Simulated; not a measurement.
# RbF6Nb, a composed functional: a self-consistent calculation at fixed positions

Program: an electronic-structure code (development build), plane waves with its own PAW datasets. The cell is a known structure type with other elements put in, at an estimated volume. It was generated, and needn't be a real material.

## Input

Lengths are in Å, energies in eV and positions fractional. Keys for the starting density, mixing and convergence are left out.

```yaml
crystal:
  lattice:
    - [3.89512, 2.24885, 2.694467]
    - [-3.89512, 2.24885, 2.694467]
    - [0.0, -4.4977, 2.694467]
  atoms:
    - { symbol: Rb, position: [0.0, 0.0, 0.0] }
    - { symbol: F, position: [0.208, 0.5809, 0.3068] }
    - { symbol: F, position: [0.3068, 0.208, 0.5809] }
    - { symbol: F, position: [0.5809, 0.3068, 0.208] }
    - { symbol: F, position: [0.792, 0.4191, 0.6932] }
    - { symbol: F, position: [0.6932, 0.792, 0.4191] }
    - { symbol: F, position: [0.4191, 0.6932, 0.792] }
    - { symbol: Nb, position: [0.5, 0.5, 0.5] }
kpoints:
  mp_grid: { grid: [4, 4, 4], shift: [0.0, 0.0, 0.0] }
magnetization:
  spin_polarized: false
scf:
  occupations: { method: fermi_dirac }
  lower_state_search: "off"
hamiltonian:
  pseudopotentials: { kind: paw }
  xc: { exchange: r2scan, correlation: pbesol }
basis:
  ecutwfc: 500
```

## Result

- Free energy: -12732.8221 eV per cell, -1591.6028 eV per atom (its zero depends on the PAW datasets)
- Energy extrapolated to zero smearing: -12732.8221 eV per cell
- Valence electrons: 64
- k-points at the start of the run: 14
- Spin: not polarised

Electrons near each atom are the smooth valence density's integral over a sphere (radii in Å: Rb 1.40, F 0.96, Nb 1.40). The spheres may overlap, only waves up to 11 Å⁻¹ are summed, and the values aren't ionic charges.

| Atom | Electrons |
|---|---|
| Rb 1 | 7.44 |
| F 2 | 6.81 |
| F 3 | 6.81 |
| F 4 | 6.81 |
| F 5 | 6.81 |
| F 6 | 6.81 |
| F 7 | 6.81 |
| Nb 8 | 12.85 |

Long-wave Fourier components of the smooth valence density, as its integral over the cell times exp(-iG·r), in electrons:

| h k l | d, Å | Re | Im |
|---|---|---|---|
| 0 0 1 | 5.180 | -15.7 | 0.00 |
| 0 1 0 | 5.180 | -15.7 | 0.00 |
| 1 0 0 | 5.180 | -15.7 | 0.00 |
| 0 1 -1 | 3.895 | 13.2 | 0.00 |
| 1 0 -1 | 3.895 | 13.2 | 0.00 |
| 1 -1 0 | 3.895 | 13.2 | 0.00 |
| 0 1 1 | 3.467 | 12.5 | 0.00 |
| 1 0 1 | 3.467 | 12.5 | 0.00 |
| 1 1 0 | 3.467 | 12.5 | 0.00 |
| 1 1 -1 | 3.113 | -8.07 | 0.00 |
| 1 -1 1 | 3.113 | -8.07 | 0.00 |
| 1 -1 -1 | 3.113 | -8.07 | 0.00 |
| 1 1 1 | 2.695 | 23.4 | 0.00 |
| 0 0 2 | 2.590 | -2.10 | 0.00 |

This state isn't known to be the ground state.
